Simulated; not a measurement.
# H8Ru2K4, PBE: a self-consistent calculation at fixed positions

Program: an electronic-structure code (development build), plane waves with its own PAW datasets. The cell is a known structure type with other elements put in, then strained and with its atoms displaced. It was generated, and needn't be a real material.

## Input

Lengths are in Å, energies in eV and positions fractional. Keys for the starting density, mixing and convergence are left out.

```yaml
crystal:
  lattice:
    - [4.126905, 4.955453, 0.000184]
    - [4.126916, -4.955462, 0.0005]
    - [-0.000471, 0.000181, -5.683849]
  atoms:
    - { symbol: H, position: [0.268278, 0.737628, 0.511566] }
    - { symbol: H, position: [0.723974, 0.25646, 0.014011] }
    - { symbol: H, position: [0.729179, 0.279467, 0.455763] }
    - { symbol: H, position: [0.271971, 0.74414, 0.006966] }
    - { symbol: Ru, position: [0.142694, 0.874229, 0.752382] }
    - { symbol: Ru, position: [0.848009, 0.117813, 0.257815] }
    - { symbol: H, position: [0.884026, 0.631889, 0.730283] }
    - { symbol: H, position: [0.141268, 0.353765, 0.25358] }
    - { symbol: H, position: [0.649315, 0.863163, 0.241491] }
    - { symbol: H, position: [0.379813, 0.12551, 0.747755] }
    - { symbol: K, position: [0.625616, 0.934813, 0.729286] }
    - { symbol: K, position: [0.358825, 0.075228, 0.207209] }
    - { symbol: K, position: [0.943775, 0.6693, 0.285867] }
    - { symbol: K, position: [0.064749, 0.345687, 0.714345] }
kpoints:
  mp_grid: { grid: [3, 3, 3], shift: [0.0, 0.0, 0.5] }
magnetization:
  spin_polarized: false
scf:
  occupations: { method: fermi_dirac }
  lower_state_search: "off"
hamiltonian:
  pseudopotentials: { kind: paw }
  xc: pbe
basis:
  ecutwfc: 420
```

## Result

- Free energy: -18030.1402 eV per cell, -1287.8672 eV per atom (its zero depends on the PAW datasets)
- Energy extrapolated to zero smearing: -18030.0256 eV per cell
- Valence electrons: 76
- k-points at the start of the run: 14
- Spin: not polarised

Electrons near each atom are the smooth valence density's integral over a sphere (radii in Å: H 0.66, Ru 1.40, K 1.40). The spheres may overlap, only waves up to 11 Å⁻¹ are summed, and the values aren't ionic charges.

| Atom | Electrons |
|---|---|
| H 1 | 0.60 |
| H 2 | 0.59 |
| H 3 | 0.62 |
| H 4 | 0.59 |
| Ru 5 | 14.88 |
| Ru 6 | 14.94 |
| H 7 | 0.61 |
| H 8 | 0.59 |
| H 9 | 0.63 |
| H 10 | 0.63 |
| K 11 | 7.94 |
| K 12 | 7.93 |
| K 13 | 7.92 |
| K 14 | 7.91 |

Long-wave Fourier components of the smooth valence density, as its integral over the cell times exp(-iG·r), in electrons:

| h k l | d, Å | Re | Im |
|---|---|---|---|
| 0 1 0 | 6.342 | 25.9 | 0.44 |
| 1 0 0 | 6.342 | 20.5 | -0.41 |
| 0 0 1 | 5.684 | -2.80 | -0.08 |
| 1 -1 0 | 4.955 | -13.0 | -0.55 |
| 0 1 -1 | 4.233 | 14.4 | -0.18 |
| 1 0 -1 | 4.233 | -18.9 | -2.37 |
| 1 0 1 | 4.233 | 11.8 | -2.55 |
| 0 1 1 | 4.232 | -10.0 | -1.26 |
| 1 1 0 | 4.127 | 1.38 | 1.94 |
| 1 -1 1 | 3.735 | 3.71 | -4.00 |
| 1 -1 -1 | 3.735 | -2.94 | -1.54 |
| 1 1 -1 | 3.340 | -4.42 | -0.34 |
| 1 1 1 | 3.339 | 6.54 | -1.82 |
| 0 2 0 | 3.171 | -0.70 | 0.10 |

This state isn't known to be the ground state.
